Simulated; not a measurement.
# CaMg2Sb2, a composed functional: a self-consistent calculation at fixed positions

Program: an electronic-structure code (development build), plane waves with its own PAW datasets. The cell is a known structure type with other elements put in, at an estimated volume, with no exact symmetry. It was generated, and needn't be a real material.

## Input

Lengths are in Å, energies in eV and positions fractional. Keys for the starting density, mixing and convergence are left out.

```yaml
crystal:
  lattice:
    - [4.72703438, 0.00033314, 0.04248656]
    - [-2.36322834, 4.04053844, -0.0165542]
    - [0.06910934, 0.0088075, 7.68471216]
  atoms:
    - { symbol: Ca, position: [0.982777, 0.988838, 0.001507] }
    - { symbol: Mg, position: [0.306036, 0.668412, 0.61877] }
    - { symbol: Mg, position: [0.638486, 0.345678, 0.384801] }
    - { symbol: Sb, position: [0.372939, 0.670877, 0.245643] }
    - { symbol: Sb, position: [0.665213, 0.346504, 0.778255] }
kpoints:
  mp_grid: { grid: [5, 5, 3], shift: [0.5, 0.5, 0.0] }
magnetization:
  spin_polarized: false
scf:
  occupations: { method: fermi_dirac }
  lower_state_search: "off"
hamiltonian:
  pseudopotentials: { kind: paw }
  xc: { exchange: r2scan, correlation: pbe }
basis:
  ecutwfc: 500
```

## Result

- Free energy: -18676.3804 eV per cell, -3735.2761 eV per atom (its zero depends on the PAW datasets)
- Energy extrapolated to zero smearing: -18676.3803 eV per cell
- Valence electrons: 60
- k-points at the start of the run: 38
- Spin: not polarised

Electrons near each atom are the smooth valence density's integral over a sphere (radii in Å: Ca 1.40, Mg 1.40, Sb 1.40). The spheres may overlap, only waves up to 11 Å⁻¹ are summed, and the values aren't ionic charges.

| Atom | Electrons |
|---|---|
| Ca 1 | 8.33 |
| Mg 2 | 8.80 |
| Mg 3 | 8.84 |
| Sb 4 | 13.28 |
| Sb 5 | 13.25 |

Long-wave Fourier components of the smooth valence density, as the integral over the cell of the density times exp(-iG·r), in electrons:

| h k l | d, Å | Re | Im |
|---|---|---|---|
| 0 0 1 | 7.684 | -2.08 | -0.13 |
| 1 0 0 | 4.080 | -14.5 | 1.01 |
| 1 -1 0 | 4.080 | -8.33 | -0.79 |
| 0 1 0 | 4.041 | -13.1 | 1.50 |
| 0 0 2 | 3.842 | -12.6 | 3.01 |
| 1 0 1 | 3.629 | 3.38 | 6.42 |
| 1 -1 1 | 3.625 | 21.0 | -3.19 |
| 1 -1 -1 | 3.582 | 0.37 | 3.35 |
| 0 1 1 | 3.580 | 19.8 | -1.56 |
| 1 0 -1 | 3.579 | 18.1 | -0.52 |
| 0 1 -1 | 3.573 | 2.42 | -0.35 |
| 1 0 2 | 2.821 | -0.02 | -3.39 |
| 1 -1 2 | 2.817 | 25.3 | 0.42 |
| 0 1 2 | 2.788 | 27.1 | -2.78 |

This state isn't known to be the ground state.
